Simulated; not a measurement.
# CdCrF6, PBE +U with spin-orbit coupling: a self-consistent calculation at fixed positions

Program: an electronic-structure code (development build), plane waves with its own PAW datasets. The cell matches entry 1525283 of the Crystallography Open Database, at 1.000 times its volume per atom.

## Input

Lengths are in Å, energies in eV and positions fractional. Keys for the starting density, mixing and convergence are left out.

```yaml
crystal:
  lattice:
    - [2.569839, 4.451092, 0.0]
    - [-2.569839, 4.451092, 0.0]
    - [0.0, -2.967395, 4.691377]
  atoms:
    - { symbol: Cd, position: [0.5, 0.5, 0.5] }
    - { symbol: Cr, position: [0.0, 0.0, 0.0], spin: 3, spin_axis: [0.0, -0.53456, 0.84513] }
    - { symbol: F, position: [0.22, 0.63, 0.775] }
    - { symbol: F, position: [0.925, 0.22, 0.775] }
    - { symbol: F, position: [0.63, 0.925, 0.775] }
    - { symbol: F, position: [0.78, 0.37, 0.225] }
    - { symbol: F, position: [0.075, 0.78, 0.225] }
    - { symbol: F, position: [0.37, 0.075, 0.225] }
kpoints:
  mp_grid: { grid: [4, 4, 4], shift: [0.0, 0.0, 0.5] }
magnetization:
  noncollinear: true
  spin_orbit: true
scf:
  occupations: { method: fermi_dirac }
hamiltonian:
  pseudopotentials: { kind: paw_fr }
  xc: pbe
  hubbard:
    sites: [{ species: Cr, l: d, u_eff: 6.19 }]
    projectors: all-electron-ortho-atomic
basis:
  ecutwfc: 420
```

## Result

- Free energy: -16482.7717 eV per cell, -2060.3465 eV per atom (its zero depends on the PAW datasets)
- Energy extrapolated to zero smearing: -16482.7716 eV per cell
- Valence electrons: 76
- k-points at the start of the run: 32
- Spin: spinor wavefunctions
- Total spin moment of the cell: about (0.0, -2.0, 0.0) μB

Electrons near each atom are the smooth valence density's integral over a sphere (radii in Å: Cd 1.40, Cr 1.40, F 0.96). The spheres may overlap, only waves up to 11 Å⁻¹ are summed, and the values aren't ionic charges. The spin moments are the program's own, under a smooth weight round each atom that overlaps its neighbours', so an atom can show some of a neighbour's spin and they needn't add up to the total.

| Atom | Electrons | Spin moment (x, y, z), μB |
|---|---|---|
| Cd 1 | 18.58 | 0.00, 0.00, 0.00 |
| Cr 2 | 14.82 | 0.01, -1.91, -0.01 |
| F 3 | 6.72 | 0.00, -0.12, 0.00 |
| F 4 | 6.72 | 0.00, -0.12, 0.00 |
| F 5 | 6.72 | 0.00, -0.12, 0.00 |
| F 6 | 6.72 | 0.00, -0.12, 0.00 |
| F 7 | 6.72 | 0.00, -0.12, 0.00 |
| F 8 | 6.72 | 0.00, -0.12, 0.00 |

Eigenvalues of the Hubbard occupation matrices (spin and orbital together):

- Cr 2 3d: 0.11 0.11 0.15 0.27 0.28 0.28 0.36 0.36 0.97 0.97

Long-wave Fourier components of the smooth valence density, as its integral over the cell times exp(-iG·r), in electrons:

| h k l | d, Å | Re | Im |
|---|---|---|---|
| 0 0 1 | 4.691 | 0.73 | 0.00 |
| 1 1 -1 | 4.244 | -0.25 | 0.00 |
| 0 1 0 | 4.244 | -0.25 | 0.00 |
| 1 0 0 | 4.244 | -0.25 | 0.00 |
| 0 1 -1 | 3.762 | 28.4 | 0.00 |
| 1 0 -1 | 3.762 | 28.4 | 0.00 |
| 1 1 0 | 3.762 | 28.4 | 0.00 |
| 1 1 -2 | 2.760 | 19.8 | 0.00 |
| 0 1 1 | 2.760 | 19.8 | 0.00 |
| 1 0 1 | 2.760 | 19.8 | 0.00 |
| 1 2 -1 | 2.570 | 6.23 | 0.00 |
| 2 1 -1 | 2.570 | 6.23 | 0.00 |
| 1 -1 0 | 2.570 | 6.23 | 0.00 |
| 0 1 -2 | 2.379 | -6.54 | 0.00 |

This state isn't known to be the ground state.
